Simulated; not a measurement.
# Sm2Cu2Sb4, r2SCAN: a self-consistent calculation at fixed positions

Program: an electronic-structure code (development build), plane waves with its own PAW datasets. The cell is a known structure type with other elements put in, at an estimated volume. It was generated, and needn't be a real material.

## Input

Lengths are in Å, energies in eV and positions fractional. Keys for the starting density, mixing and convergence are left out.

```yaml
crystal:
  lattice:
    - [4.23242123, 0.0, 0.0]
    - [2.11621061, -10.85093889, 0.0]
    - [0.0, 0.0, -4.25521096]
  atoms:
    - { symbol: Sm, position: [0.13863, 0.72274, 0.75] }
    - { symbol: Sm, position: [0.86137, 0.27726, 0.25] }
    - { symbol: Cu, position: [0.1538, 0.0, 0.0] }
    - { symbol: Cu, position: [0.8462, 0.0, 0.5] }
    - { symbol: Sb, position: [0.40698, 0.18604, 0.75] }
    - { symbol: Sb, position: [0.59302, 0.81396, 0.25] }
    - { symbol: Sb, position: [0.75016, 0.49968, 0.75] }
    - { symbol: Sb, position: [0.24984, 0.50032, 0.25] }
kpoints:
  mp_grid: { grid: [4, 2, 4], shift: [0.5, 0.0, 0.5] }
magnetization:
  spin_polarized: false
scf:
  occupations: { method: fermi_dirac }
  lower_state_search: standard
hamiltonian:
  pseudopotentials: { kind: paw }
  xc: r2scan
basis:
  ecutwfc: 500
```

## Result

- Free energy: -55768.6974 eV per cell, -6971.0872 eV per atom (its zero depends on the PAW datasets)
- Energy extrapolated to zero smearing: -55768.5271 eV per cell
- Valence electrons: 130
- k-points at the start of the run: 8
- Spin: not polarised

Electrons near each atom are the smooth valence density's integral over a sphere (radii in Å: Sm 1.40, Cu 1.40, Sb 1.40). The spheres may overlap, only waves up to 11 Å⁻¹ are summed, and the values aren't ionic charges.

| Atom | Electrons |
|---|---|
| Sm 1 | 13.74 |
| Sm 2 | 13.74 |
| Cu 3 | 18.40 |
| Cu 4 | 18.40 |
| Sb 5 | 13.19 |
| Sb 6 | 13.19 |
| Sb 7 | 13.21 |
| Sb 8 | 13.21 |

Long-wave Fourier components of the smooth valence density, as its integral over the cell times exp(-iG·r), in electrons:

| h k l | d, Å | Re | Im |
|---|---|---|---|
| 0 1 0 | 10.851 | 14.6 | 0.00 |
| 0 2 0 | 5.426 | 18.1 | 0.00 |
| 1 0 0 | 4.154 | 14.3 | 0.00 |
| 1 1 0 | 4.154 | 14.3 | 0.00 |
| 0 1 1 | 3.962 | -1.35 | 0.00 |
| 0 1 -1 | 3.962 | 1.35 | 0.00 |
| 1 -1 0 | 3.653 | 3.90 | 0.00 |
| 1 2 0 | 3.653 | 3.90 | 0.00 |
| 0 3 0 | 3.617 | 1.96 | 0.00 |
| 0 2 1 | 3.348 | 20.3 | 0.00 |
| 0 2 -1 | 3.348 | -20.3 | 0.00 |
| 1 3 0 | 3.030 | 28.2 | 0.00 |
| 1 -2 0 | 3.030 | 28.3 | 0.00 |
| 1 0 1 | 2.973 | 5.05 | -23.9 |

This state isn't known to be the ground state.
